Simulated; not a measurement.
# Pt2Si2Yb, PBE: a self-consistent calculation at fixed positions

Program: an electronic-structure code (development build), plane waves with its own PAW datasets. The cell matches entry 1538211 of the Crystallography Open Database, at 0.993 times its volume per atom.

## Input

Lengths are in Å, energies in eV and positions fractional. Keys for the starting density, mixing and convergence are left out.

```yaml
crystal:
  lattice:
    - [0.0, 4.112848, 0.0]
    - [4.112848, 0.0, 0.0]
    - [2.056424, 2.056424, -4.94343]
  atoms:
    - { symbol: Pt, position: [0.75, 0.25, 0.5] }
    - { symbol: Pt, position: [0.25, 0.75, 0.5] }
    - { symbol: Si, position: [0.375, 0.375, 0.25] }
    - { symbol: Si, position: [0.625, 0.625, 0.75] }
    - { symbol: Yb, position: [0.0, 0.0, 0.0] }
kpoints:
  mp_grid: { grid: [5, 5, 4], shift: [0.0, 0.0, 0.5] }
magnetization:
  spin_polarized: false
scf:
  occupations: { method: gaussian, width: 0.1924 }
  lower_state_search: "off"
hamiltonian:
  pseudopotentials: { kind: paw }
  xc: pbe
basis:
  ecutwfc: 420
```

## Result

- Free energy: -40117.1878 eV per cell, -8023.4376 eV per atom (its zero depends on the PAW datasets)
- Energy extrapolated to zero smearing: -40117.1514 eV per cell
- Valence electrons: 68
- k-points at the start of the run: 30
- Spin: not polarised

Electrons near each atom are the smooth valence density's integral over a sphere (radii in Å: Pt 1.40, Si 1.40, Yb 1.40). The spheres may overlap, only waves up to 11 Å⁻¹ are summed, and the values aren't ionic charges.

| Atom | Electrons |
|---|---|
| Pt 1 | 17.35 |
| Pt 2 | 17.35 |
| Si 3 | 3.96 |
| Si 4 | 3.96 |
| Yb 5 | 22.05 |

Long-wave Fourier components of the smooth valence density, as its integral over the cell times exp(-iG·r), in electrons:

| h k l | d, Å | Re | Im |
|---|---|---|---|
| 0 0 1 | 4.943 | -9.13 | 0.00 |
| 0 1 0 | 3.797 | 16.0 | 0.00 |
| 0 1 1 | 3.797 | 16.0 | 0.00 |
| 1 0 0 | 3.797 | 16.0 | 0.00 |
| 1 0 1 | 3.797 | 16.0 | 0.00 |
| 1 1 1 | 2.908 | -3.06 | 0.00 |
| 1 -1 0 | 2.908 | -3.06 | 0.00 |
| 0 1 2 | 2.572 | 15.7 | 0.00 |
| 0 1 -1 | 2.572 | 15.7 | 0.00 |
| 1 0 2 | 2.572 | 15.7 | 0.00 |
| 1 0 -1 | 2.572 | 15.7 | 0.00 |
| 1 1 0 | 2.507 | 32.4 | 0.00 |
| 1 1 2 | 2.507 | 32.4 | 0.00 |
| 1 -1 1 | 2.507 | 32.4 | 0.00 |

This state isn't known to be the ground state.
